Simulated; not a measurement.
# TmCu3B, r2SCAN: a self-consistent calculation at fixed positions

Program: an electronic-structure code (development build), plane waves with its own PAW datasets. The cell is a known structure type with other elements put in, at an estimated volume. It was generated, and needn't be a real material.

## Input

Lengths are in Å, energies in eV and positions fractional. Keys for the starting density, mixing and convergence are left out.

```yaml
crystal:
  lattice:
    - [4.02743866, 0.0, 0.0]
    - [0.0, 4.02743866, 0.0]
    - [0.0, 0.0, 4.02743866]
  atoms:
    - { symbol: Tm, position: [0.0, 0.0, 0.0] }
    - { symbol: Cu, position: [0.0, 0.5, 0.5] }
    - { symbol: Cu, position: [0.5, 0.0, 0.5] }
    - { symbol: Cu, position: [0.5, 0.5, 0.0] }
    - { symbol: B, position: [0.5, 0.5, 0.5] }
kpoints:
  mp_grid: { grid: [5, 5, 5], shift: [0.5, 0.5, 0.5] }
magnetization:
  spin_polarized: false
scf:
  occupations: { method: fermi_dirac }
  lower_state_search: standard
hamiltonian:
  pseudopotentials: { kind: paw }
  xc: r2scan
basis:
  ecutwfc: 500
```

## Result

- Free energy: -32972.4582 eV per cell, -6594.4916 eV per atom (its zero depends on the PAW datasets)
- Energy extrapolated to zero smearing: -32972.2768 eV per cell
- Valence electrons: 83
- k-points at the start of the run: 63 (the crystal's symmetry wasn't imposed)
- Spin: not polarised

Electrons near each atom are the smooth valence density's integral over a sphere (radii in Å: Tm 1.40, Cu 1.40, B 1.15). The spheres may overlap, only waves up to 11 Å⁻¹ are summed, and the values aren't ionic charges.

| Atom | Electrons |
|---|---|
| Tm 1 | 20.85 |
| Cu 2 | 18.83 |
| Cu 3 | 18.83 |
| Cu 4 | 18.83 |
| B 5 | 3.11 |

Long-wave Fourier components of the smooth valence density, as its integral over the cell times exp(-iG·r), in electrons:

| h k l | d, Å | Re | Im |
|---|---|---|---|
| 0 0 1 | 4.027 | -0.09 | 0.00 |
| 0 1 0 | 4.027 | -0.09 | 0.00 |
| 1 0 0 | 4.027 | -0.09 | 0.00 |
| 0 1 1 | 2.848 | 2.37 | 0.00 |
| 0 1 -1 | 2.848 | 2.37 | 0.00 |
| 1 0 1 | 2.848 | 2.37 | 0.00 |
| 1 0 -1 | 2.848 | 2.37 | 0.00 |
| 1 1 0 | 2.848 | 2.37 | 0.00 |
| 1 -1 0 | 2.848 | 2.37 | 0.00 |
| 1 1 1 | 2.325 | 50.5 | 0.00 |
| 1 1 -1 | 2.325 | 50.5 | 0.00 |
| 1 -1 1 | 2.325 | 50.5 | 0.00 |
| 1 -1 -1 | 2.325 | 50.5 | 0.00 |
| 0 0 2 | 2.014 | 46.4 | 0.00 |

This state isn't known to be the ground state.
